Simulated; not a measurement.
# Sr2F2Cl2, a composed functional: a self-consistent calculation at fixed positions

Program: an electronic-structure code (development build), plane waves with its own PAW datasets. The cell is strained, with displaced atoms. It was generated, and needn't be a real material.

## Input

Lengths are in Å, energies in eV and positions fractional. Keys for the starting density, mixing and convergence are left out.

```yaml
crystal:
  lattice:
    - [4.152442, -0.030825, -0.004043]
    - [-0.030825, 4.13076, -0.002779]
    - [-0.006818, -0.004687, 6.960912]
  atoms:
    - { symbol: Sr, position: [0.249342, 0.251236, 0.198637] }
    - { symbol: Sr, position: [0.749324, 0.749597, 0.801269] }
    - { symbol: F, position: [0.746295, 0.247274, 0.996793] }
    - { symbol: F, position: [0.241351, 0.760064, 0.001197] }
    - { symbol: Cl, position: [0.251671, 0.243333, 0.64286] }
    - { symbol: Cl, position: [0.765939, 0.750518, 0.361553] }
kpoints:
  mp_grid: { grid: [4, 4, 3], shift: [0.0, 0.0, 0.5] }
magnetization:
  spin_polarized: false
scf:
  occupations: { method: fermi_dirac }
  lower_state_search: "off"
hamiltonian:
  pseudopotentials: { kind: paw }
  xc: { exchange: r2scan, correlation: pbesol }
basis:
  ecutwfc: 500
```

## Result

- Free energy: -10935.5496 eV per cell, -1822.5916 eV per atom (its zero depends on the PAW datasets)
- Energy extrapolated to zero smearing: -10935.5496 eV per cell
- Valence electrons: 48
- k-points at the start of the run: 26
- Spin: not polarised

Electrons near each atom are the smooth valence density's integral over a sphere (radii in Å: Sr 1.40, F 0.96, Cl 1.28). The spheres may overlap, only waves up to 11 Å⁻¹ are summed, and the values aren't ionic charges.

| Atom | Electrons |
|---|---|
| Sr 1 | 7.99 |
| Sr 2 | 8.00 |
| F 3 | 6.78 |
| F 4 | 6.78 |
| Cl 5 | 6.29 |
| Cl 6 | 6.29 |

Long-wave Fourier components of the smooth valence density, as its integral over the cell times exp(-iG·r), in electrons:

| h k l | d, Å | Re | Im |
|---|---|---|---|
| 0 0 1 | 6.961 | 10.9 | 0.20 |
| 1 0 0 | 4.152 | 0.65 | -0.02 |
| 0 1 0 | 4.130 | 0.67 | -0.01 |
| 1 0 -1 | 3.569 | 3.82 | 0.35 |
| 1 0 1 | 3.563 | -3.95 | -0.51 |
| 0 1 -1 | 3.554 | 3.87 | -0.27 |
| 0 1 1 | 3.550 | -3.18 | 0.05 |
| 0 0 2 | 3.480 | 1.59 | 0.19 |
| 1 -1 0 | 2.950 | 5.06 | -1.14 |
| 1 1 0 | 2.907 | -4.79 | 0.41 |
| 1 -1 -1 | 2.717 | -11.7 | -0.34 |
| 1 -1 1 | 2.716 | -11.8 | -0.35 |
| 1 1 -1 | 2.684 | 11.3 | 0.02 |
| 1 1 1 | 2.680 | 12.0 | 0.02 |

This state isn't known to be the ground state.
